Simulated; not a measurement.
# H3CaNi, r2SCAN: a self-consistent calculation at fixed positions

Program: an electronic-structure code (development build), plane waves with its own PAW datasets. The cell matches entry 1528847 of the Crystallography Open Database, at 1.027 times its volume per atom.

## Input

Lengths are in Å, energies in eV and positions fractional. Keys for the starting density, mixing and convergence are left out.

```yaml
crystal:
  lattice:
    - [3.582527, 0.0, 0.0]
    - [0.0, 3.582527, 0.0]
    - [0.0, 0.0, 3.582527]
  atoms:
    - { symbol: H, position: [0.5, 0.0, 0.0] }
    - { symbol: H, position: [0.0, 0.5, 0.0] }
    - { symbol: H, position: [0.0, 0.0, 0.5] }
    - { symbol: Ca, position: [0.5, 0.5, 0.5] }
    - { symbol: Ni, position: [0.0, 0.0, 0.0] }
kpoints:
  mp_grid: { grid: [5, 5, 5], shift: [0.0, 0.0, 0.0] }
magnetization:
  spin_polarized: false
scf:
  occupations: { method: fermi_dirac }
  lower_state_search: "off"
hamiltonian:
  pseudopotentials: { kind: paw }
  xc: r2scan
basis:
  ecutwfc: 500
```

## Result

- Free energy: -7717.2458 eV per cell, -1543.4492 eV per atom (its zero depends on the PAW datasets)
- Energy extrapolated to zero smearing: -7717.2164 eV per cell
- Valence electrons: 31
- k-points at the start of the run: 10
- Spin: not polarised

Electrons near each atom are the smooth valence density's integral over a sphere (radii in Å: H 0.66, Ca 1.40, Ni 1.38). The spheres may overlap, only waves up to 11 Å⁻¹ are summed, and the values aren't ionic charges.

| Atom | Electrons |
|---|---|
| H 1 | 0.68 |
| H 2 | 0.68 |
| H 3 | 0.68 |
| Ca 4 | 8.54 |
| Ni 5 | 17.86 |

Long-wave Fourier components of the smooth valence density, as its integral over the cell times exp(-iG·r), in electrons:

| h k l | d, Å | Re | Im |
|---|---|---|---|
| 0 0 1 | 3.583 | 9.11 | 0.00 |
| 0 1 0 | 3.583 | 9.11 | 0.00 |
| 1 0 0 | 3.583 | 9.11 | 0.00 |
| 0 1 1 | 2.533 | 16.6 | 0.00 |
| 0 1 -1 | 2.533 | 16.6 | 0.00 |
| 1 0 1 | 2.533 | 16.6 | 0.00 |
| 1 0 -1 | 2.533 | 16.6 | 0.00 |
| 1 1 0 | 2.533 | 16.6 | 0.00 |
| 1 -1 0 | 2.533 | 16.6 | 0.00 |
| 1 1 1 | 2.068 | 5.57 | 0.00 |
| 1 1 -1 | 2.068 | 5.57 | 0.00 |
| 1 -1 1 | 2.068 | 5.57 | 0.00 |
| 1 -1 -1 | 2.068 | 5.57 | 0.00 |
| 0 0 2 | 1.791 | 13.6 | 0.00 |

This state isn't known to be the ground state.
